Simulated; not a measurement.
# S4CdAl2, a composed functional: a self-consistent calculation at fixed positions

Program: an electronic-structure code (development build), plane waves with its own PAW datasets. The cell is strained, with displaced atoms. It was generated, and needn't be a real material.

## Input

Lengths are in Å, energies in eV and positions fractional. Keys for the starting density, mixing and convergence are left out.

```yaml
crystal:
  lattice:
    - [-0.114945, 5.450324, 0.070454]
    - [5.476058, -0.114945, 0.077548]
    - [2.608639, 2.602351, -5.034794]
  atoms:
    - { symbol: S, position: [0.366759, 0.381403, 0.741745] }
    - { symbol: S, position: [0.616182, 0.11271, 0.263252] }
    - { symbol: S, position: [0.889887, 0.876882, 0.733569] }
    - { symbol: S, position: [0.121232, 0.628628, 0.249009] }
    - { symbol: Cd, position: [0.498839, 0.500645, 0.002122] }
    - { symbol: Al, position: [0.746131, 0.249361, 0.503559] }
    - { symbol: Al, position: [0.004324, 0.001943, 0.996007] }
kpoints:
  mp_grid: { grid: [4, 4, 4], shift: [0.5, 0.0, 0.0] }
magnetization:
  spin_polarized: false
scf:
  occupations: { method: gaussian, width: 0.1133 }
  lower_state_search: "off"
hamiltonian:
  pseudopotentials: { kind: paw }
  xc: { exchange: { b88: 0.7, pbe: 0.3 }, correlation: pbe }
basis:
  ecutwfc: 420
```

## Result

- Free energy: -12969.9468 eV per cell, -1852.8495 eV per atom (its zero depends on the PAW datasets)
- Energy extrapolated to zero smearing: -12969.9468 eV per cell
- Valence electrons: 50
- k-points at the start of the run: 32
- Spin: not polarised

Electrons near each atom are the smooth valence density's integral over a sphere (radii in Å: S 1.32, Cd 1.40, Al 1.40). The spheres may overlap, only waves up to 11 Å⁻¹ are summed, and the values aren't ionic charges.

| Atom | Electrons |
|---|---|
| S 1 | 5.50 |
| S 2 | 5.47 |
| S 3 | 5.47 |
| S 4 | 5.48 |
| Cd 5 | 19.12 |
| Al 6 | 2.31 |
| Al 7 | 2.27 |

Long-wave Fourier components of the smooth valence density, as its integral over the cell times exp(-iG·r), in electrons:

| h k l | d, Å | Re | Im |
|---|---|---|---|
| 0 0 1 | 5.106 | 16.0 | -0.19 |
| 0 1 0 | 4.882 | -15.1 | -0.97 |
| 1 0 0 | 4.859 | -15.0 | 0.69 |
| 0 1 1 | 4.765 | -15.5 | 1.42 |
| 1 0 1 | 4.753 | -14.8 | -1.16 |
| 1 -1 0 | 3.944 | 15.4 | 0.08 |
| 1 1 1 | 3.780 | 15.2 | -0.20 |
| 1 -1 1 | 3.124 | 14.6 | 11.4 |
| 1 -1 -1 | 3.119 | 14.7 | -11.1 |
| 1 1 0 | 3.095 | 14.6 | 11.3 |
| 1 1 2 | 2.983 | 14.7 | -10.8 |
| 0 1 -1 | 2.929 | -13.3 | 0.39 |
| 1 0 -1 | 2.921 | -13.0 | -1.07 |
| 0 1 2 | 2.853 | -12.3 | 0.16 |

This state isn't known to be the ground state.
